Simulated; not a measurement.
# OsF6Au, PBE: a self-consistent calculation at fixed positions

Program: an electronic-structure code (development build), plane waves with its own PAW datasets. The cell is a known structure type with other elements put in, at an estimated volume. It was generated, and needn't be a real material.

## Input

Lengths are in Å, energies in eV and positions fractional. Keys for the starting density, mixing and convergence are left out.

```yaml
crystal:
  lattice:
    - [4.727101, 0.0, 0.0]
    - [-0.590826, 4.69003, 0.0]
    - [-0.590826, -0.66992, 4.641945]
  atoms:
    - { symbol: Os, position: [0.0, 0.0, 0.0] }
    - { symbol: F, position: [0.717, 0.789, 0.103] }
    - { symbol: F, position: [0.103, 0.717, 0.789] }
    - { symbol: F, position: [0.789, 0.103, 0.717] }
    - { symbol: F, position: [0.283, 0.211, 0.897] }
    - { symbol: F, position: [0.897, 0.283, 0.211] }
    - { symbol: F, position: [0.211, 0.897, 0.283] }
    - { symbol: Au, position: [0.5, 0.5, 0.5] }
kpoints:
  mp_grid: { grid: [4, 4, 4], shift: [0.0, 0.0, 0.0] }
magnetization:
  spin_polarized: false
scf:
  occupations: { method: fermi_dirac }
  lower_state_search: "off"
hamiltonian:
  pseudopotentials: { kind: paw }
  xc: pbe
basis:
  ecutwfc: 420
```

## Result

- Free energy: -29373.8340 eV per cell, -3671.7292 eV per atom (its zero depends on the PAW datasets)
- Energy extrapolated to zero smearing: -29373.6779 eV per cell
- Valence electrons: 77
- k-points at the start of the run: 14
- Spin: not polarised

Electrons near each atom are the smooth valence density's integral over a sphere (radii in Å: Os 1.40, F 0.96, Au 1.40). The spheres may overlap, only waves up to 11 Å⁻¹ are summed, and the values aren't ionic charges.

| Atom | Electrons |
|---|---|
| Os 1 | 18.48 |
| F 2 | 6.87 |
| F 3 | 6.87 |
| F 4 | 6.87 |
| F 5 | 6.87 |
| F 6 | 6.87 |
| F 7 | 6.87 |
| Au 8 | 17.50 |

Long-wave Fourier components of the smooth valence density, as its integral over the cell times exp(-iG·r), in electrons:

| h k l | d, Å | Re | Im |
|---|---|---|---|
| 0 0 1 | 4.642 | 7.19 | 0.00 |
| 0 1 0 | 4.642 | 7.19 | 0.00 |
| 1 0 0 | 4.642 | 7.19 | 0.00 |
| 0 1 -1 | 3.545 | 20.6 | 0.00 |
| 1 0 -1 | 3.545 | 20.6 | 0.00 |
| 1 -1 0 | 3.545 | 20.6 | 0.00 |
| 0 1 1 | 3.070 | 23.2 | 0.00 |
| 1 0 1 | 3.070 | 23.2 | 0.00 |
| 1 1 0 | 3.070 | 23.2 | 0.00 |
| 1 1 -1 | 2.817 | 3.61 | 0.00 |
| 1 -1 1 | 2.817 | 3.61 | 0.00 |
| 1 -1 -1 | 2.817 | 3.61 | 0.00 |
| 1 1 1 | 2.364 | -24.0 | 0.00 |
| 0 0 2 | 2.321 | 1.59 | 0.00 |

This state isn't known to be the ground state.
